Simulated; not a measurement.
# S8La4Cu4, r2SCAN: a self-consistent calculation at fixed positions

Program: an electronic-structure code (development build), plane waves with its own PAW datasets. The cell is a known structure type with other elements put in, then strained and with its atoms displaced. It was generated, and needn't be a real material.

## Input

Lengths are in Å, energies in eV and positions fractional. Keys for the starting density, mixing and convergence are left out.

```yaml
crystal:
  lattice:
    - [6.683369, 0.177556, 0.082162]
    - [0.196782, 7.134947, -0.062607]
    - [-0.822021, -0.083536, 6.790351]
  atoms:
    - { symbol: S, position: [0.403427, 0.608906, 0.718373] }
    - { symbol: S, position: [0.602249, 0.113792, 0.78077] }
    - { symbol: S, position: [0.603384, 0.392273, 0.283088] }
    - { symbol: S, position: [0.405395, 0.881358, 0.217398] }
    - { symbol: La, position: [0.818045, 0.045176, 0.197374] }
    - { symbol: La, position: [0.188981, 0.547475, 0.294428] }
    - { symbol: La, position: [0.19219, 0.955922, 0.804423] }
    - { symbol: La, position: [0.803375, 0.450453, 0.695813] }
    - { symbol: Cu, position: [0.417962, 0.166887, 0.448541] }
    - { symbol: Cu, position: [0.575776, 0.66002, 0.055308] }
    - { symbol: Cu, position: [0.56975, 0.835983, 0.547307] }
    - { symbol: Cu, position: [0.42104, 0.338211, 0.946098] }
    - { symbol: S, position: [0.078847, 0.227249, 0.499463] }
    - { symbol: S, position: [0.925015, 0.727957, 0.000271] }
    - { symbol: S, position: [0.919089, 0.765486, 0.493015] }
    - { symbol: S, position: [0.081675, 0.274481, 0.999985] }
kpoints:
  mp_grid: { grid: [3, 3, 3], shift: [0.0, 0.0, 0.5] }
magnetization:
  spin_polarized: false
scf:
  occupations: { method: fermi_dirac }
  lower_state_search: "off"
hamiltonian:
  pseudopotentials: { kind: paw }
  xc: r2scan
basis:
  ecutwfc: 500
```

## Result

- Free energy: -58856.4562 eV per cell, -3678.5285 eV per atom (its zero depends on the PAW datasets)
- Energy extrapolated to zero smearing: -58856.4562 eV per cell
- Valence electrons: 168
- k-points at the start of the run: 14
- Spin: not polarised

Electrons near each atom are the smooth valence density's integral over a sphere (radii in Å: S 1.32, La 1.40, Cu 1.40). The spheres may overlap, only waves up to 11 Å⁻¹ are summed, and the values aren't ionic charges.

| Atom | Electrons |
|---|---|
| S 1 | 5.46 |
| S 2 | 5.45 |
| S 3 | 5.45 |
| S 4 | 5.48 |
| La 5 | 8.18 |
| La 6 | 8.23 |
| La 7 | 8.17 |
| La 8 | 8.21 |
| Cu 9 | 18.53 |
| Cu 10 | 18.62 |
| Cu 11 | 18.55 |
| Cu 12 | 18.59 |
| S 13 | 5.51 |
| S 14 | 5.52 |
| S 15 | 5.49 |
| S 16 | 5.53 |

Long-wave Fourier components of the smooth valence density, as its integral over the cell times exp(-iG·r), in electrons:

| h k l | d, Å | Re | Im |
|---|---|---|---|
| 0 1 0 | 7.126 | -1.38 | -0.24 |
| 0 0 1 | 6.799 | 0.01 | -1.03 |
| 1 0 0 | 6.638 | -49.1 | -1.36 |
| 1 0 -1 | 5.027 | 0.36 | 0.52 |
| 1 1 0 | 4.987 | -19.9 | -1.29 |
| 0 1 -1 | 4.965 | -26.0 | -0.11 |
| 0 1 1 | 4.874 | -22.7 | 0.34 |
| 1 -1 0 | 4.737 | 22.2 | 0.02 |
| 1 0 1 | 4.514 | 1.17 | -0.59 |
| 1 1 -1 | 4.214 | 19.4 | 0.91 |
| 1 -1 -1 | 4.009 | 17.9 | 1.09 |
| 1 1 1 | 3.853 | 33.9 | 1.81 |
| 1 -1 1 | 3.775 | 34.5 | -0.23 |
| 0 2 0 | 3.563 | -22.9 | -0.02 |

This state isn't known to be the ground state.
